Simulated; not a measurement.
# Sb19Hf4, PBE: a self-consistent calculation at fixed positions

Program: an electronic-structure code (development build), plane waves with its own PAW datasets. The cell is a crystal's, with a point defect. It was generated, and needn't be a real material.

## Input

Lengths are in Å, energies in eV and positions fractional. Keys for the starting density, mixing and convergence are left out.

```yaml
crystal:
  lattice:
    - [7.622914, -0.051619, 0.016592]
    - [1.952784, -6.881474, 0.018571]
    - [-0.02866, 0.027329, -13.273459]
  atoms:
    - { symbol: Sb, position: [0.334295, 0.66891, 0.756865] }
    - { symbol: Sb, position: [0.83897, 0.67164, 0.748274] }
    - { symbol: Sb, position: [0.151031, 0.327733, 0.251796] }
    - { symbol: Sb, position: [0.675224, 0.330479, 0.24813] }
    - { symbol: Sb, position: [0.106094, 0.577934, 0.561259] }
    - { symbol: Sb, position: [0.618411, 0.572412, 0.570558] }
    - { symbol: Sb, position: [0.399859, 0.417467, 0.064203] }
    - { symbol: Sb, position: [0.89076, 0.43231, 0.066232] }
    - { symbol: Sb, position: [0.381831, 0.413096, 0.434064] }
    - { symbol: Sb, position: [0.893958, 0.413441, 0.437331] }
    - { symbol: Sb, position: [0.101719, 0.572728, 0.935043] }
    - { symbol: Sb, position: [0.602488, 0.58734, 0.93947] }
    - { symbol: Hf, position: [0.17067, 0.361973, 0.757998] }
    - { symbol: Hf, position: [0.661944, 0.371231, 0.757677] }
    - { symbol: Hf, position: [0.341022, 0.628601, 0.252921] }
    - { symbol: Hf, position: [0.827006, 0.623063, 0.250904] }
    - { symbol: Sb, position: [0.466109, 0.147654, 0.853822] }
    - { symbol: Sb, position: [0.961627, 0.146607, 0.848064] }
    - { symbol: Sb, position: [0.047963, 0.853628, 0.34925] }
    - { symbol: Sb, position: [0.54699, 0.861887, 0.354526] }
    - { symbol: Sb, position: [0.033087, 0.875296, 0.141117] }
    - { symbol: Sb, position: [0.468826, 0.140641, 0.649364] }
    - { symbol: Sb, position: [0.960455, 0.14779, 0.649718] }
kpoints:
  mp_grid: { grid: [3, 3, 2], shift: [0.0, 0.0, 0.0] }
magnetization:
  spin_polarized: false
scf:
  occupations: { method: fermi_dirac, width: 0.0519 }
  lower_state_search: "off"
hamiltonian:
  pseudopotentials: { kind: paw }
  xc: pbe
basis:
  ecutwfc: 420
```

## Result

- Free energy: -186083.6312 eV per cell, -8090.5927 eV per atom (its zero depends on the PAW datasets)
- Energy extrapolated to zero smearing: -186083.5555 eV per cell
- Valence electrons: 389
- k-points at the start of the run: 10
- Spin: not polarised

Electrons near each atom are the smooth valence density's integral over a sphere (radii in Å: Sb 1.40, Hf 1.40). The spheres may overlap, only waves up to 11 Å⁻¹ are summed, and the values aren't ionic charges.

| Atom | Electrons |
|---|---|
| Sb 1 | 13.13 |
| Sb 2 | 13.11 |
| Sb 3 | 13.13 |
| Sb 4 | 13.20 |
| Sb 5 | 13.15 |
| Sb 6 | 13.11 |
| Sb 7 | 13.15 |
| Sb 8 | 13.21 |
| Sb 9 | 13.14 |
| Sb 10 | 13.18 |
| Sb 11 | 13.20 |
| Sb 12 | 13.18 |
| Hf 13 | 24.33 |
| Hf 14 | 24.35 |
| Hf 15 | 24.14 |
| Hf 16 | 24.23 |
| Sb 17 | 13.22 |
| Sb 18 | 13.25 |
| Sb 19 | 13.15 |
| Sb 20 | 13.06 |
| Sb 21 | 13.07 |
| Sb 22 | 13.14 |
| Sb 23 | 13.17 |

Long-wave Fourier components of the smooth valence density, as its integral over the cell times exp(-iG·r), in electrons:

| h k l | d, Å | Re | Im |
|---|---|---|---|
| 0 0 1 | 13.273 | -5.55 | 12.1 |
| 1 0 0 | 7.319 | 12.9 | 0.13 |
| 0 1 0 | 6.868 | -125 | -14.7 |
| 0 0 2 | 6.637 | -100 | 18.2 |
| 1 0 -1 | 6.418 | 6.62 | 9.29 |
| 1 0 1 | 6.401 | 4.78 | -12.2 |
| 0 1 -1 | 6.110 | -65.1 | -12.7 |
| 0 1 1 | 6.090 | 53.0 | 0.81 |
| 1 1 0 | 5.898 | 8.56 | 3.31 |
| 1 1 -1 | 5.402 | 6.44 | 12.2 |
| 1 1 1 | 5.378 | 8.90 | -4.37 |
| 1 0 -2 | 4.924 | -4.72 | 10.9 |
| 1 0 2 | 4.909 | 0.66 | -12.5 |
| 0 1 -2 | 4.782 | 17.3 | 2.06 |

This state isn't known to be the ground state.
